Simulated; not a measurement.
# CoBr2, r2SCAN0: a self-consistent calculation at fixed positions

Program: an electronic-structure code (development build), plane waves with its own PAW datasets. The cell is a known structure type with other elements put in, then strained and with its atoms displaced. It was generated, and needn't be a real material.

## Input

Lengths are in Å, energies in eV and positions fractional. Keys for the starting density, mixing and convergence are left out.

```yaml
crystal:
  lattice:
    - [1.039443, -3.492642, -0.00542]
    - [-0.007284, 1.896786, -3.103478]
    - [6.437207, 0.046338, 0.043209]
  atoms:
    - { symbol: Co, position: [0.058219, 0.012593, 0.01118], spin: 3.0 }
    - { symbol: Br, position: [0.428596, 0.726291, 0.785039] }
    - { symbol: Br, position: [0.493982, 0.184797, 0.245006] }
kpoints:
  mp_grid: { grid: [6, 6, 3], shift: [0, 0, 0] }
magnetization:
  spin_polarized: true
scf:
  occupations: { method: fermi_dirac }
hamiltonian:
  pseudopotentials: { kind: paw }
  xc: r2scan0
basis:
  ecutwfc: 500
```

## Result

- Free energy: -10716.5018 eV per cell, -3572.1673 eV per atom (its zero depends on the PAW datasets)
- Energy extrapolated to zero smearing: -10716.5018 eV per cell
- Valence electrons: 31
- k-points at the start of the run: 56
- Spin: collinear
- Total spin moment of the cell: about 3.0 μB

Electrons near each atom are the smooth valence density's integral over a sphere (radii in Å: Co 1.39, Br 1.40). The spheres may overlap, only waves up to 11 Å⁻¹ are summed, and the values aren't ionic charges. The spin moments are the program's own, from other spheres that don't overlap.

| Atom | Electrons | Spin moment, μB |
|---|---|---|
| Co 1 | 16.29 | 2.63 |
| Br 2 | 6.26 | 0.10 |
| Br 3 | 6.24 | 0.10 |

Long-wave Fourier components of the smooth valence density, as the integral over the cell of the density times exp(-iG·r), in electrons:

| h k l | d, Å | Re | Im |
|---|---|---|---|
| 0 0 1 | 6.101 | 16.8 | -1.23 |
| 0 1 0 | 3.110 | 13.4 | -0.77 |
| 1 0 1 | 3.107 | 11.9 | -5.28 |
| 1 -1 0 | 3.107 | 10.1 | -3.51 |
| 0 0 2 | 3.051 | 6.83 | -0.68 |
| 1 0 0 | 2.993 | 6.17 | -5.86 |
| 1 -1 1 | 2.980 | 6.05 | -3.63 |
| 0 1 1 | 2.973 | 6.87 | -2.87 |
| 0 1 -1 | 2.605 | 15.5 | 1.41 |
| 1 -1 -1 | 2.597 | 14.9 | -2.26 |
| 1 0 2 | 2.589 | 14.2 | -5.38 |
| 1 0 -1 | 2.401 | 9.42 | -3.65 |
| 1 -1 2 | 2.388 | 10.1 | -4.59 |
| 0 1 2 | 2.379 | 9.32 | -2.52 |

This state isn't known to be the ground state.
